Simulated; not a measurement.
# MoBr, a composed functional: a self-consistent calculation at fixed positions

Program: an electronic-structure code (development build), plane waves with its own PAW datasets. The cell is a known structure type with other elements put in, at an estimated volume. It was generated, and needn't be a real material.

## Input

Lengths are in Å, energies in eV and positions fractional. Keys for the starting density, mixing and convergence are left out.

```yaml
crystal:
  lattice:
    - [3.72413169, 0.0, 0.0]
    - [-1.86206534, 3.22519565, 0.0]
    - [0.0, 0.0, 3.63691419]
  atoms:
    - { symbol: Mo, position: [0.0, 0.0, 0.0] }
    - { symbol: Br, position: [0.66667, 0.33333, 0.5] }
kpoints:
  mp_grid: { grid: [6, 6, 5], shift: [0.0, 0.0, 0.0] }
magnetization:
  spin_polarized: false
scf:
  occupations: { method: cold, width: 0.0294 }
  lower_state_search: "off"
hamiltonian:
  pseudopotentials: { kind: paw }
  xc: { exchange: { slater: 0.23, b88: 0.77 }, correlation: pbe }
basis:
  ecutwfc: 420
```

## Result

- Free energy: -7690.7912 eV per cell, -3845.3956 eV per atom (its zero depends on the PAW datasets)
- Energy extrapolated to zero smearing: -7690.7905 eV per cell
- Valence electrons: 21
- k-points at the start of the run: 21
- Spin: not polarised

Electrons near each atom are the smooth valence density's integral over a sphere (radii in Å: Mo 1.40, Br 1.40). The spheres may overlap, only waves up to 11 Å⁻¹ are summed, and the values aren't ionic charges.

| Atom | Electrons |
|---|---|
| Mo 1 | 12.30 |
| Br 2 | 6.14 |

Long-wave Fourier components of the smooth valence density, as its integral over the cell times exp(-iG·r), in electrons:

| h k l | d, Å | Re | Im |
|---|---|---|---|
| 0 0 1 | 3.637 | 5.46 | 0.00 |
| 0 1 0 | 3.225 | 6.67 | -2.67 |
| 1 0 0 | 3.225 | 6.67 | 2.67 |
| 1 -1 0 | 3.225 | 6.67 | -2.67 |
| 0 1 1 | 2.413 | 6.73 | 1.43 |
| 0 1 -1 | 2.413 | 6.73 | 1.43 |
| 1 0 1 | 2.413 | 6.73 | -1.43 |
| 1 0 -1 | 2.413 | 6.73 | -1.43 |
| 1 -1 1 | 2.413 | 6.73 | 1.43 |
| 1 -1 -1 | 2.413 | 6.73 | 1.43 |
| 1 1 0 | 1.862 | 4.34 | 0.00 |
| 2 -1 0 | 1.862 | 4.34 | 0.00 |
| 1 -2 0 | 1.862 | 4.34 | 0.00 |
| 0 0 2 | 1.819 | 4.06 | 0.00 |

This state isn't known to be the ground state.
